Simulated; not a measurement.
# Cd2Se2, r2SCAN: a self-consistent calculation at fixed positions

Program: an electronic-structure code (development build), plane waves with its own PAW datasets. The cell is strained, with displaced atoms. It was generated, and needn't be a real material.

## Input

Lengths are in Å, energies in eV and positions fractional. Keys for the starting density, mixing and convergence are left out.

```yaml
crystal:
  lattice:
    - [4.334147, 0.027799, -0.057526]
    - [-2.142999, 3.755624, 0.039021]
    - [-0.093914, 0.019339, 6.89086]
  atoms:
    - { symbol: Cd, position: [0.268737, 0.725213, 0.954667] }
    - { symbol: Cd, position: [0.658415, 0.323406, 0.503443] }
    - { symbol: Se, position: [0.349346, 0.729974, 0.413513] }
    - { symbol: Se, position: [0.627574, 0.355882, 0.87896] }
kpoints:
  mp_grid: { grid: [5, 5, 3], shift: [0.5, 0.0, 0.0] }
magnetization:
  spin_polarized: false
scf:
  occupations: { method: fermi_dirac }
  lower_state_search: "off"
hamiltonian:
  pseudopotentials: { kind: paw }
  xc: r2scan
basis:
  ecutwfc: 500
```

## Result

- Free energy: -27494.7741 eV per cell, -6873.6935 eV per atom (its zero depends on the PAW datasets)
- Energy extrapolated to zero smearing: -27494.7741 eV per cell
- Valence electrons: 72
- k-points at the start of the run: 38
- Spin: not polarised

Electrons near each atom are the smooth valence density's integral over a sphere (radii in Å: Cd 1.40, Se 1.40). The spheres may overlap, only waves up to 11 Å⁻¹ are summed, and the values aren't ionic charges.

| Atom | Electrons |
|---|---|
| Cd 1 | 18.74 |
| Cd 2 | 18.86 |
| Se 3 | 15.18 |
| Se 4 | 15.23 |

Long-wave Fourier components of the smooth valence density, as its integral over the cell times exp(-iG·r), in electrons:

| h k l | d, Å | Re | Im |
|---|---|---|---|
| 0 0 1 | 6.889 | -2.74 | 8.01 |
| 1 0 0 | 3.778 | -26.1 | -3.50 |
| 0 1 0 | 3.769 | -18.4 | 3.98 |
| 1 -1 0 | 3.736 | -33.1 | -12.8 |
| 0 0 2 | 3.445 | 32.9 | 29.5 |
| 1 0 -1 | 3.341 | 13.1 | -8.78 |
| 1 -1 -1 | 3.320 | -11.0 | 1.61 |
| 0 1 1 | 3.315 | 8.87 | 4.84 |
| 0 1 -1 | 3.299 | -8.29 | 14.7 |
| 1 0 1 | 3.284 | -0.77 | -14.1 |
| 1 -1 1 | 3.249 | 11.3 | 0.15 |
| 1 0 -2 | 2.572 | -17.6 | 8.96 |
| 1 -1 -2 | 2.566 | -20.8 | 8.61 |
| 0 1 2 | 2.550 | -15.4 | -4.46 |

This state isn't known to be the ground state.
